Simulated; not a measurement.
# Pb3Ho, HSE06: a self-consistent calculation at fixed positions

Program: an electronic-structure code (development build), plane waves with its own PAW datasets. The cell is a known structure type with other elements put in, at an estimated volume. It was generated, and needn't be a real material.

## Input

Lengths are in Å, energies in eV and positions fractional. Keys for the starting density, mixing and convergence are left out.

```yaml
crystal:
  lattice:
    - [4.771295, 0.0, 0.0]
    - [0.0, 4.771295, 0.0]
    - [0.0, 0.0, 4.771295]
  atoms:
    - { symbol: Pb, position: [0.0, 0.5, 0.5] }
    - { symbol: Pb, position: [0.5, 0.0, 0.5] }
    - { symbol: Pb, position: [0.5, 0.5, 0.0] }
    - { symbol: Ho, position: [0.0, 0.0, 0.0], spin: 4.0 }
kpoints:
  mp_grid: { grid: [2, 2, 2], shift: [0, 0, 0] }
magnetization:
  spin_polarized: true
scf:
  occupations: { method: fermi_dirac }
hamiltonian:
  pseudopotentials: { kind: paw }
  xc: hse06
basis:
  ecutwfc: 420
```

## Result

The hybrid ran on the mesh above. Its free energy and density were then corrected to a 4×4×4 mesh, by adding the change that a PBE run showed between the two meshes.

- Free energy: -47051.0388 eV per cell, -11762.7597 eV per atom (its zero depends on the PAW datasets)
- Valence electrons: 63
- Spin: collinear
- Total spin moment of the cell: about 4.3 μB

Electrons near each atom are the smooth valence density's integral over a sphere (radii in Å: Pb 1.40, Ho 1.40). The spheres may overlap, only waves up to 11 Å⁻¹ are summed, and the values aren't ionic charges. The spin moments are the program's own, from other spheres that don't overlap.

| Atom | Electrons | Spin moment, μB |
|---|---|---|
| Pb 1 | 12.09 | -0.04 |
| Pb 2 | 12.09 | -0.04 |
| Pb 3 | 12.09 | -0.04 |
| Ho 4 | 18.64 | 4.00 |

Long-wave Fourier components of the smooth valence density, as its integral over the cell times exp(-iG·r), in electrons:

| h k l | d, Å | Re | Im |
|---|---|---|---|
| 0 0 1 | 4.771 | 6.33 | 0.00 |
| 0 1 0 | 4.771 | 6.33 | 0.00 |
| 1 0 0 | 4.771 | 6.33 | 0.00 |
| 0 1 1 | 3.374 | 5.88 | 0.00 |
| 0 1 -1 | 3.374 | 5.88 | 0.00 |
| 1 0 1 | 3.374 | 5.88 | 0.00 |
| 1 0 -1 | 3.374 | 5.88 | 0.00 |
| 1 1 0 | 3.374 | 5.88 | 0.00 |
| 1 -1 0 | 3.374 | 5.88 | 0.00 |
| 1 1 1 | 2.755 | 32.9 | 0.00 |
| 1 1 -1 | 2.755 | 32.9 | 0.00 |
| 1 -1 1 | 2.755 | 32.9 | 0.00 |
| 1 -1 -1 | 2.755 | 32.9 | 0.00 |
| 0 0 2 | 2.386 | 28.0 | 0.00 |

This state isn't known to be the ground state. A hybrid can settle in a wrong state on a partly filled d or f shell, so these values are doubtful.
